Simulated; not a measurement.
# F6CrCs2, r2SCAN: a self-consistent calculation at fixed positions

Program: an electronic-structure code (development build), plane waves with its own PAW datasets. The cell is strained, with displaced atoms. It was generated, and needn't be a real material.

## Input

Lengths are in Å, energies in eV and positions fractional. Keys for the starting density, mixing and convergence are left out.

```yaml
crystal:
  lattice:
    - [0.000724, 4.477241, 4.478032]
    - [4.480282, 0.001891, 4.476865]
    - [4.483843, 4.479635, -0.00167]
  atoms:
    - { symbol: F, position: [0.80514, 0.213403, 0.191211] }
    - { symbol: F, position: [0.196313, 0.837357, 0.157794] }
    - { symbol: F, position: [0.151783, 0.806741, 0.830653] }
    - { symbol: F, position: [0.801518, 0.168579, 0.820985] }
    - { symbol: F, position: [0.202507, 0.238131, 0.796598] }
    - { symbol: F, position: [0.804617, 0.822023, 0.193649] }
    - { symbol: Cr, position: [0.987302, 0.000377, 0.034096] }
    - { symbol: Cs, position: [0.281669, 0.218023, 0.253472] }
    - { symbol: Cs, position: [0.739801, 0.722472, 0.751428] }
kpoints:
  mp_grid: { grid: [4, 4, 4], shift: [0.0, 0.0, 0.0] }
magnetization:
  spin_polarized: false
scf:
  occupations: { method: fermi_dirac }
  lower_state_search: "off"
hamiltonian:
  pseudopotentials: { kind: paw }
  xc: r2scan
basis:
  ecutwfc: 500
```

## Result

- Free energy: -19618.4944 eV per cell, -2179.8327 eV per atom (its zero depends on the PAW datasets)
- Energy extrapolated to zero smearing: -19618.3355 eV per cell
- Valence electrons: 74
- k-points at the start of the run: 36
- Spin: not polarised

Electrons near each atom are the smooth valence density's integral over a sphere (radii in Å: F 0.96, Cr 1.40, Cs 1.40). The spheres may overlap, only waves up to 11 Å⁻¹ are summed, and the values aren't ionic charges.

| Atom | Electrons |
|---|---|
| F 1 | 6.84 |
| F 2 | 6.99 |
| F 3 | 6.79 |
| F 4 | 6.78 |
| F 5 | 6.72 |
| F 6 | 6.88 |
| Cr 7 | 17.99 |
| Cs 8 | 6.69 |
| Cs 9 | 6.69 |

Long-wave Fourier components of the smooth valence density, as its integral over the cell times exp(-iG·r), in electrons:

| h k l | d, Å | Re | Im |
|---|---|---|---|
| 0 0 1 | 5.175 | 27.4 | -1.95 |
| 1 1 1 | 5.172 | 23.5 | -1.72 |
| 1 0 0 | 5.171 | 24.4 | 1.74 |
| 0 1 0 | 5.170 | 25.5 | -1.21 |
| 0 1 1 | 4.482 | 16.3 | -4.31 |
| 1 1 0 | 4.478 | 15.1 | 2.62 |
| 1 0 1 | 4.478 | 17.8 | -0.24 |
| 1 1 2 | 3.169 | 10.3 | -4.67 |
| 1 0 -1 | 3.169 | 10.9 | 0.78 |
| 1 2 1 | 3.167 | 7.82 | 5.15 |
| 0 1 -1 | 3.167 | 12.0 | 5.88 |
| 2 1 1 | 3.166 | 8.49 | 2.62 |
| 1 -1 0 | 3.166 | 11.7 | -0.75 |
| 0 1 2 | 2.703 | 7.07 | -1.56 |

This state isn't known to be the ground state.
